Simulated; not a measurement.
# Pt3BPr, r2SCAN +U: a self-consistent calculation at fixed positions

Program: an electronic-structure code (development build), plane waves with its own PAW datasets. The cell is strained, with displaced atoms. It was generated, and needn't be a real material.

## Input

Lengths are in Å, energies in eV and positions fractional. Keys for the starting density, mixing and convergence are left out.

```yaml
crystal:
  lattice:
    - [4.052262, -0.009988, -0.010807]
    - [-0.009988, 4.014112, 0.004911]
    - [-0.01369, 0.006222, 5.145738]
  atoms:
    - { symbol: Pt, position: [0.980409, 0.503833, 0.495176] }
    - { symbol: Pt, position: [0.521678, 0.999043, 0.505959] }
    - { symbol: B, position: [0.507228, 0.491348, 0.680817] }
    - { symbol: Pr, position: [0.023886, 0.989813, 0.979854] }
    - { symbol: Pt, position: [0.436298, 0.512585, 0.126978] }
kpoints:
  mp_grid: { grid: [5, 5, 4], shift: [0.5, 0.5, 0.5] }
magnetization:
  spin_polarized: true
scf:
  occupations: { method: fermi_dirac, width: 0.0112 }
hamiltonian:
  pseudopotentials: { kind: paw }
  xc: r2scan
  hubbard:
    projectors: all-electron-ortho-atomic
    sites: [{ species: Pr, l: f, u: 6.71, j: 0.98 }]
basis:
  ecutwfc: 500
```

## Result

- Free energy: -44719.7726 eV per cell, -8943.9545 eV per atom (its zero depends on the PAW datasets)
- Energy extrapolated to zero smearing: -44719.7725 eV per cell
- Valence electrons: 70
- k-points at the start of the run: 50
- Spin: collinear
- Total spin moment of the cell: about 2.0 μB

Electrons near each atom are the smooth valence density's integral over a sphere (radii in Å: Pt 1.40, B 1.15, Pr 1.40). The spheres may overlap, only waves up to 11 Å⁻¹ are summed, and the values aren't ionic charges. The spin moments are the program's own, from other spheres that don't overlap.

| Atom | Electrons | Spin moment, μB |
|---|---|---|
| Pt 1 | 17.19 | -0.01 |
| Pt 2 | 17.19 | -0.01 |
| B 3 | 2.91 | -0.01 |
| Pr 4 | 10.47 | 1.97 |
| Pt 5 | 17.27 | -0.03 |

Eigenvalues of the Hubbard occupation matrices (spin up; spin down):

- Pr 4 4f: 0.01 0.01 0.01 0.01 0.03 1.00 1.00; 0.00 0.01 0.01 0.01 0.01 0.01 0.01

Long-wave Fourier components of the smooth valence density, as its integral over the cell times exp(-iG·r), in electrons:

| h k l | d, Å | Re | Im |
|---|---|---|---|
| 0 0 1 | 5.146 | -11.1 | -7.36 |
| 1 0 0 | 4.052 | -6.57 | -2.91 |
| 0 1 0 | 4.014 | -7.55 | 1.88 |
| 1 0 -1 | 3.192 | 2.21 | -13.3 |
| 1 0 1 | 3.175 | -4.17 | -0.91 |
| 0 1 1 | 3.169 | -0.87 | 9.06 |
| 0 1 -1 | 3.161 | -2.23 | -7.60 |
| 1 -1 0 | 2.859 | -5.06 | 3.52 |
| 1 1 0 | 2.845 | -4.37 | 3.16 |
| 0 0 2 | 2.573 | 21.8 | -9.15 |
| 1 -1 -1 | 2.505 | 23.8 | 6.57 |
| 1 -1 1 | 2.493 | 29.7 | -2.24 |
| 1 1 -1 | 2.492 | 25.2 | 6.14 |
| 1 1 1 | 2.487 | 29.1 | -3.39 |

This state isn't known to be the ground state. An open f shell has many self-consistent states, and a run often ends in a higher one.
